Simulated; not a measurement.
# O4C4H2Li2, r2SCAN: a self-consistent calculation at fixed positions

Program: an electronic-structure code (development build), plane waves with its own PAW datasets. The cell is strained, with displaced atoms. It was generated, and needn't be a real material.

## Input

Lengths are in Å, energies in eV and positions fractional. Keys for the starting density, mixing and convergence are left out.

```yaml
crystal:
  lattice:
    - [3.421018, 0.047462, -0.057866]
    - [1.060055, 5.020037, -0.039904]
    - [0.349021, 1.685719, 7.430869]
  atoms:
    - { symbol: O, position: [0.893297, 0.816751, 0.7203] }
    - { symbol: O, position: [0.107707, 0.184389, 0.282317] }
    - { symbol: O, position: [0.600671, 0.268283, 0.643292] }
    - { symbol: O, position: [0.405799, 0.730463, 0.35671] }
    - { symbol: C, position: [0.793844, 0.056323, 0.756154] }
    - { symbol: C, position: [0.192824, 0.942723, 0.248519] }
    - { symbol: C, position: [0.91821, 0.105874, 0.932925] }
    - { symbol: C, position: [0.079061, 0.887484, 0.068307] }
    - { symbol: H, position: [0.86034, 0.318674, 0.949934] }
    - { symbol: H, position: [0.146645, 0.679415, 0.051673] }
    - { symbol: Li, position: [0.445908, 0.682305, 0.626407] }
    - { symbol: Li, position: [0.553499, 0.324921, 0.378672] }
kpoints:
  mp_grid: { grid: [5, 4, 3], shift: [0.0, 0.0, 0.0] }
magnetization:
  spin_polarized: false
scf:
  occupations: { method: fermi_dirac }
  lower_state_search: "off"
hamiltonian:
  pseudopotentials: { kind: paw }
  xc: r2scan
basis:
  ecutwfc: 500
```

## Result

- Free energy: -3725.7822 eV per cell, -310.4818 eV per atom (its zero depends on the PAW datasets)
- Energy extrapolated to zero smearing: -3725.7822 eV per cell
- Valence electrons: 48
- k-points at the start of the run: 31
- Spin: not polarised

Electrons near each atom are the smooth valence density's integral over a sphere (radii in Å: O 0.95, C 1.06, H 0.66, Li 1.40). The spheres may overlap, only waves up to 11 Å⁻¹ are summed, and the values aren't ionic charges.

| Atom | Electrons |
|---|---|
| O 1 | 5.96 |
| O 2 | 5.95 |
| O 3 | 5.94 |
| O 4 | 5.93 |
| C 5 | 5.35 |
| C 6 | 5.27 |
| C 7 | 4.53 |
| C 8 | 4.52 |
| H 9 | 0.85 |
| H 10 | 0.88 |
| Li 11 | 3.16 |
| Li 12 | 3.22 |

Long-wave Fourier components of the smooth valence density, as its integral over the cell times exp(-iG·r), in electrons:

| h k l | d, Å | Re | Im |
|---|---|---|---|
| 0 0 1 | 7.443 | -4.68 | 0.04 |
| 0 1 0 | 4.886 | 11.0 | 0.14 |
| 0 1 1 | 4.563 | 5.29 | 0.29 |
| 0 1 -1 | 3.731 | 4.99 | 0.00 |
| 0 0 2 | 3.721 | -11.6 | 0.25 |
| 1 0 0 | 3.337 | 2.80 | 0.22 |
| 0 1 2 | 3.328 | -4.39 | -0.05 |
| 1 1 0 | 3.088 | 14.4 | 0.12 |
| 1 0 -1 | 3.064 | 24.5 | 0.13 |
| 1 0 1 | 3.027 | -3.57 | -0.07 |
| 1 1 1 | 2.984 | -14.8 | 0.27 |
| 1 1 -1 | 2.737 | 12.9 | 0.29 |
| 0 1 -2 | 2.693 | -4.99 | -0.20 |
| 1 1 2 | 2.533 | 8.59 | -0.05 |

This state isn't known to be the ground state.
